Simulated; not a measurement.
# CaHSiGa, HSE06: a self-consistent calculation at fixed positions

Program: an electronic-structure code (development build), plane waves with its own PAW datasets. The cell is a crystal's, with a point defect. It was generated, and needn't be a real material.

## Input

Lengths are in Å, energies in eV and positions fractional. Keys for the starting density, mixing and convergence are left out.

```yaml
crystal:
  lattice:
    - [4.375485, 0.122634, -0.014811]
    - [-2.081538, 3.478511, 0.080328]
    - [-0.018147, 0.103169, 5.022086]
  atoms:
    - { symbol: Ca, position: [0.932608, 0.982687, 0.986241] }
    - { symbol: H, position: [0.707644, 0.382043, 0.835931] }
    - { symbol: Si, position: [0.394791, 0.722488, 0.473735] }
    - { symbol: Ga, position: [0.64947, 0.304518, 0.497043] }
kpoints:
  mp_grid: { grid: [3, 4, 2], shift: [0, 0, 0] }
magnetization:
  spin_polarized: false
scf:
  occupations: { method: fermi_dirac }
hamiltonian:
  pseudopotentials: { kind: paw }
  xc: hse06
basis:
  ecutwfc: 420
```

## Result

The hybrid ran on the mesh above. Its free energy and density were then corrected to a 5×5×4 mesh, by adding the change that a PBE run showed between the two meshes.

- Free energy: -6253.4122 eV per cell, -1563.3531 eV per atom (its zero depends on the PAW datasets)
- Valence electrons: 28
- k-points at the start of the run: 14
- Spin: not polarised

Electrons near each atom are the smooth valence density's integral over a sphere (radii in Å: Ca 1.40, H 0.66, Si 1.40, Ga 1.40). The spheres may overlap, only waves up to 11 Å⁻¹ are summed, and the values aren't ionic charges.

| Atom | Electrons |
|---|---|
| Ca 1 | 8.31 |
| H 2 | 0.68 |
| Si 3 | 3.52 |
| Ga 4 | 12.37 |

Long-wave Fourier components of the smooth valence density, as its integral over the cell times exp(-iG·r), in electrons:

| h k l | d, Å | Re | Im |
|---|---|---|---|
| 0 0 1 | 5.019 | -5.64 | 0.78 |
| 1 0 0 | 3.817 | -1.76 | 10.6 |
| 1 -1 0 | 3.623 | -0.80 | -5.41 |
| 0 1 0 | 3.533 | 2.04 | -7.43 |
| 1 0 1 | 3.060 | 10.6 | -3.45 |
| 1 0 -1 | 3.017 | 12.0 | -4.54 |
| 1 -1 -1 | 2.978 | 10.2 | 7.58 |
| 0 1 1 | 2.947 | 8.67 | 7.87 |
| 1 -1 1 | 2.899 | 10.8 | 8.16 |
| 0 1 -1 | 2.834 | 7.65 | 7.67 |
| 0 0 2 | 2.509 | 13.0 | 1.86 |
| 2 -1 0 | 2.185 | 11.1 | 2.81 |
| 1 1 0 | 2.126 | 10.8 | 3.73 |
| 1 0 2 | 2.111 | -1.77 | 7.48 |

This state isn't known to be the ground state.
